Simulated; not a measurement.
# Fe6NaSe8, a composed functional +U: a self-consistent calculation at fixed positions

Program: an electronic-structure code (development build), plane waves with its own PAW datasets. The cell is a known structure type with other elements put in, at an estimated volume. It was generated, and needn't be a real material.

## Input

Lengths are in Å, energies in eV and positions fractional. Keys for the starting density, mixing and convergence are left out.

```yaml
crystal:
  lattice:
    - [4.665569, 2.693669, 3.80706]
    - [-4.665569, 2.693669, 3.80706]
    - [0.0, -5.387338, 3.80706]
  atoms:
    - { symbol: Fe, position: [0.4154, 0.5592, 0.2329] }
    - { symbol: Fe, position: [0.2329, 0.4154, 0.5592] }
    - { symbol: Fe, position: [0.5592, 0.2329, 0.4154] }
    - { symbol: Fe, position: [0.5846, 0.4408, 0.7671] }
    - { symbol: Fe, position: [0.7671, 0.5846, 0.4408] }
    - { symbol: Fe, position: [0.4408, 0.7671, 0.5846] }
    - { symbol: Na, position: [0.0, 0.0, 0.0] }
    - { symbol: Se, position: [0.7559, 0.3755, 0.1187] }
    - { symbol: Se, position: [0.1187, 0.7559, 0.3755] }
    - { symbol: Se, position: [0.3755, 0.1187, 0.7559] }
    - { symbol: Se, position: [0.2441, 0.6245, 0.8813] }
    - { symbol: Se, position: [0.8813, 0.2441, 0.6245] }
    - { symbol: Se, position: [0.6245, 0.8813, 0.2441] }
    - { symbol: Se, position: [0.2288, 0.2288, 0.2288] }
    - { symbol: Se, position: [0.7712, 0.7712, 0.7712] }
kpoints:
  mp_grid: { grid: [3, 3, 3], shift: [0.0, 0.0, 0.0] }
magnetization:
  spin_polarized: false
scf:
  occupations: { method: fermi_dirac }
  lower_state_search: "off"
hamiltonian:
  pseudopotentials: { kind: paw }
  xc:
    exchange: { pbe: { weight: 1.0, kappa: 1.168, mu: 0.2284 } }
    correlation: lyp
  hubbard:
    projectors: all-electron-ortho-atomic
    sites: [{ species: Fe, l: d, u: 3.01, j: 0.45 }]
basis:
  ecutwfc: 420
```

## Result

- Free energy: -72222.1266 eV per cell, -4814.8084 eV per atom (its zero depends on the PAW datasets)
- Energy extrapolated to zero smearing: -72221.8200 eV per cell
- Valence electrons: 233
- k-points at the start of the run: 6
- Spin: not polarised

Electrons near each atom are the smooth valence density's integral over a sphere (radii in Å: Fe 1.40, Na 1.40, Se 1.40). The spheres may overlap, only waves up to 11 Å⁻¹ are summed, and the values aren't ionic charges.

| Atom | Electrons |
|---|---|
| Fe 1 | 15.63 |
| Fe 2 | 15.63 |
| Fe 3 | 15.63 |
| Fe 4 | 15.63 |
| Fe 5 | 15.63 |
| Fe 6 | 15.63 |
| Na 7 | 8.38 |
| Se 8 | 14.98 |
| Se 9 | 14.98 |
| Se 10 | 14.98 |
| Se 11 | 14.98 |
| Se 12 | 14.98 |
| Se 13 | 14.98 |
| Se 14 | 14.99 |
| Se 15 | 14.99 |

Eigenvalues of the Hubbard occupation matrices (for one spin):

- Fe 1 3d: 0.39 0.43 0.83 0.88 0.91
- Fe 2 3d: 0.39 0.43 0.83 0.88 0.91
- Fe 3 3d: 0.39 0.43 0.83 0.88 0.91
- Fe 4 3d: 0.39 0.43 0.83 0.88 0.91
- Fe 5 3d: 0.39 0.43 0.83 0.88 0.91
- Fe 6 3d: 0.39 0.43 0.83 0.88 0.91

Long-wave Fourier components of the smooth valence density, as its integral over the cell times exp(-iG·r), in electrons:

| h k l | d, Å | Re | Im |
|---|---|---|---|
| 0 0 1 | 6.597 | -35.9 | 0.00 |
| 0 1 0 | 6.597 | -35.9 | 0.00 |
| 1 0 0 | 6.597 | -35.9 | 0.00 |
| 0 1 -1 | 4.666 | 11.9 | 0.00 |
| 1 0 -1 | 4.666 | 11.9 | 0.00 |
| 1 -1 0 | 4.666 | 11.9 | 0.00 |
| 0 1 1 | 4.664 | 9.97 | 0.00 |
| 1 1 0 | 4.664 | 9.97 | 0.00 |
| 1 0 1 | 4.664 | 9.97 | 0.00 |
| 1 1 -1 | 3.809 | 10.6 | 0.00 |
| 1 -1 1 | 3.809 | 10.6 | 0.00 |
| 1 -1 -1 | 3.809 | 10.6 | 0.00 |
| 1 1 1 | 3.807 | 17.8 | 0.00 |
| 0 0 2 | 3.298 | -30.5 | 0.00 |

This state isn't known to be the ground state.
